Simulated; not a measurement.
# Pr3Mg3Pt3Al2S2Cl2, PBE: a self-consistent calculation at fixed positions

Program: an electronic-structure code (development build), plane waves with its own PAW datasets. The cell is a stack of two films. It was generated, and needn't be a real material.

## Input

Lengths are in Å, energies in eV and positions fractional. Keys for the starting density, mixing and convergence are left out.

```yaml
crystal:
  lattice:
    - [4.035085, -0.003688, 0.000226]
    - [0.007255, -7.923118, 0.019878]
    - [0.000612, -0.027356, 11.280675]
  atoms:
    - { symbol: Pr, position: [0.890407, 0.431105, 0.081296] }
    - { symbol: Pr, position: [0.907784, 0.804706, 0.312363] }
    - { symbol: Pr, position: [0.910633, 0.316371, 0.409281] }
    - { symbol: Mg, position: [0.368792, 0.747837, 0.053891] }
    - { symbol: Mg, position: [0.357815, 0.631274, 0.509209] }
    - { symbol: Mg, position: [0.362766, 0.122842, 0.19901] }
    - { symbol: Pt, position: [0.899407, 0.999734, 0.080227] }
    - { symbol: Pt, position: [0.39608, 0.500579, 0.264254] }
    - { symbol: Pt, position: [0.372897, 0.011399, 0.466562] }
    - { symbol: Al, position: [0.793654, 0.756777, 0.70922] }
    - { symbol: Al, position: [0.316052, 0.618575, 0.871055] }
    - { symbol: S, position: [0.778509, 0.633441, 0.88931] }
    - { symbol: S, position: [0.324475, 0.728786, 0.696682] }
    - { symbol: Cl, position: [0.80031, 0.972886, 0.872821] }
    - { symbol: Cl, position: [0.301385, 0.388737, 0.699543] }
kpoints:
  mp_grid: { grid: [5, 3, 2], shift: [0.5, 0.0, 0.5] }
magnetization:
  spin_polarized: false
scf:
  occupations: { method: fermi_dirac }
  lower_state_search: "off"
hamiltonian:
  pseudopotentials: { kind: paw }
  xc: pbe
basis:
  ecutwfc: 420
```

## Result

- Free energy: -69183.6893 eV per cell, -4612.2460 eV per atom (its zero depends on the PAW datasets)
- Energy extrapolated to zero smearing: -69182.9208 eV per cell
- Valence electrons: 155
- k-points at the start of the run: 15
- Spin: not polarised

Electrons near each atom are the smooth valence density's integral over a sphere (radii in Å: Pr 1.40, Mg 1.40, Pt 1.40, Al 1.40, S 1.32, Cl 1.28). The spheres may overlap, only waves up to 11 Å⁻¹ are summed, and the values aren't ionic charges.

| Atom | Electrons |
|---|---|
| Pr 1 | 10.48 |
| Pr 2 | 10.38 |
| Pr 3 | 10.38 |
| Mg 4 | 9.14 |
| Mg 5 | 9.10 |
| Mg 6 | 9.07 |
| Pt 7 | 17.00 |
| Pt 8 | 16.98 |
| Pt 9 | 16.79 |
| Al 10 | 2.97 |
| Al 11 | 3.36 |
| S 12 | 5.98 |
| S 13 | 6.00 |
| Cl 14 | 6.29 |
| Cl 15 | 6.18 |

Long-wave Fourier components of the smooth valence density, as its integral over the cell times exp(-iG·r), in electrons:

| h k l | d, Å | Re | Im |
|---|---|---|---|
| 0 0 1 | 11.281 | 1.17 | -40.1 |
| 0 1 0 | 7.923 | 1.41 | 14.3 |
| 0 1 1 | 6.499 | -4.86 | 3.34 |
| 0 1 -1 | 6.469 | 12.7 | 6.91 |
| 0 0 2 | 5.640 | 8.27 | -3.25 |
| 0 1 2 | 4.606 | 17.4 | 2.12 |
| 0 1 -2 | 4.584 | 22.3 | 6.37 |
| 1 0 0 | 4.035 | -7.03 | -14.4 |
| 0 2 0 | 3.962 | 26.0 | -1.45 |
| 1 0 1 | 3.800 | 13.2 | 21.7 |
| 1 0 -1 | 3.799 | 20.4 | 22.0 |
| 0 0 3 | 3.760 | -6.75 | -19.5 |
| 0 2 1 | 3.744 | 6.36 | -12.8 |
| 0 2 -1 | 3.732 | 4.29 | 16.5 |

This state isn't known to be the ground state.
